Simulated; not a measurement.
# Ag2S4Fe2, LDA with spin-orbit coupling: a self-consistent calculation at fixed positions

Program: an electronic-structure code (development build), plane waves with its own PAW datasets. The cell is strained, with displaced atoms. It was generated, and needn't be a real material.

## Input

Lengths are in Å, energies in eV and positions fractional. Keys for the starting density, mixing and convergence are left out.

```yaml
crystal:
  lattice:
    - [-0.013598, 5.46042, 0.005434]
    - [5.510427, -0.013598, 0.030491]
    - [2.720671, 2.718468, -4.993308]
  atoms:
    - { symbol: Ag, position: [0.021025, 0.988066, 0.987553] }
    - { symbol: Ag, position: [0.724147, 0.23022, 0.526245] }
    - { symbol: S, position: [0.375592, 0.439075, 0.726798] }
    - { symbol: S, position: [0.578488, 0.132177, 0.254107] }
    - { symbol: S, position: [0.844845, 0.817216, 0.752246] }
    - { symbol: S, position: [0.191018, 0.64678, 0.231571] }
    - { symbol: Fe, position: [0.46062, 0.49809, 0.990287], spin: 4, spin_axis: [0.43166, 0.43131, -0.79224] }
    - { symbol: Fe, position: [0.252982, 0.740578, 0.496933], spin: 4, spin_axis: [0.43166, 0.43131, -0.79224] }
kpoints:
  mp_grid: { grid: [4, 4, 4], shift: [0.5, 0.5, 0.0] }
magnetization:
  noncollinear: true
  spin_orbit: true
scf:
  occupations: { method: fermi_dirac }
hamiltonian:
  pseudopotentials: { kind: paw_fr }
  xc: lda
basis:
  ecutwfc: 420
```

## Result

- Free energy: -27240.7162 eV per cell, -3405.0895 eV per atom (its zero depends on the PAW datasets)
- Energy extrapolated to zero smearing: -27240.6502 eV per cell
- Valence electrons: 94
- k-points at the start of the run: 64
- Spin: spinor wavefunctions
- Total spin moment of the cell: about (0.0, 0.0, -0.1) μB

Electrons near each atom are the smooth valence density's integral over a sphere (radii in Å: Ag 1.40, S 1.32, Fe 1.40). The spheres may overlap, only waves up to 11 Å⁻¹ are summed, and the values aren't ionic charges. The spin moments are the program's own, under a smooth weight round each atom that overlaps its neighbours', so an atom can show some of a neighbour's spin and they needn't add up to the total.

| Atom | Electrons | Spin moment (x, y, z), μB |
|---|---|---|
| Ag 1 | 18.11 | 0.00, 0.00, 0.00 |
| Ag 2 | 18.18 | 0.00, 0.00, 0.00 |
| S 3 | 5.78 | 0.00, 0.01, -0.01 |
| S 4 | 5.40 | 0.00, 0.01, -0.02 |
| S 5 | 5.47 | 0.00, -0.01, 0.01 |
| S 6 | 5.65 | 0.00, 0.00, 0.01 |
| Fe 7 | 16.30 | 0.23, -0.81, 1.98 |
| Fe 8 | 16.26 | -0.22, 0.83, -2.02 |

Long-wave Fourier components of the smooth valence density, as its integral over the cell times exp(-iG·r), in electrons:

| h k l | d, Å | Re | Im |
|---|---|---|---|
| 0 0 1 | 5.011 | -0.03 | 4.46 |
| 0 1 0 | 4.851 | 1.37 | 1.57 |
| 0 1 1 | 4.806 | 1.83 | 1.87 |
| 1 0 0 | 4.799 | -3.29 | -4.93 |
| 1 0 1 | 4.791 | 0.99 | -5.55 |
| 1 -1 0 | 3.888 | -0.62 | 1.03 |
| 1 1 1 | 3.869 | -0.30 | 0.13 |
| 1 -1 1 | 3.081 | 46.7 | 9.61 |
| 1 1 0 | 3.076 | 48.2 | 16.0 |
| 1 -1 -1 | 3.062 | 47.7 | -10.3 |
| 1 1 2 | 3.049 | 48.2 | -4.13 |
| 0 1 -1 | 2.871 | -0.63 | 2.97 |
| 1 0 -1 | 2.852 | 7.14 | -5.91 |
| 1 0 2 | 2.847 | 4.52 | -1.90 |

This state isn't known to be the ground state.
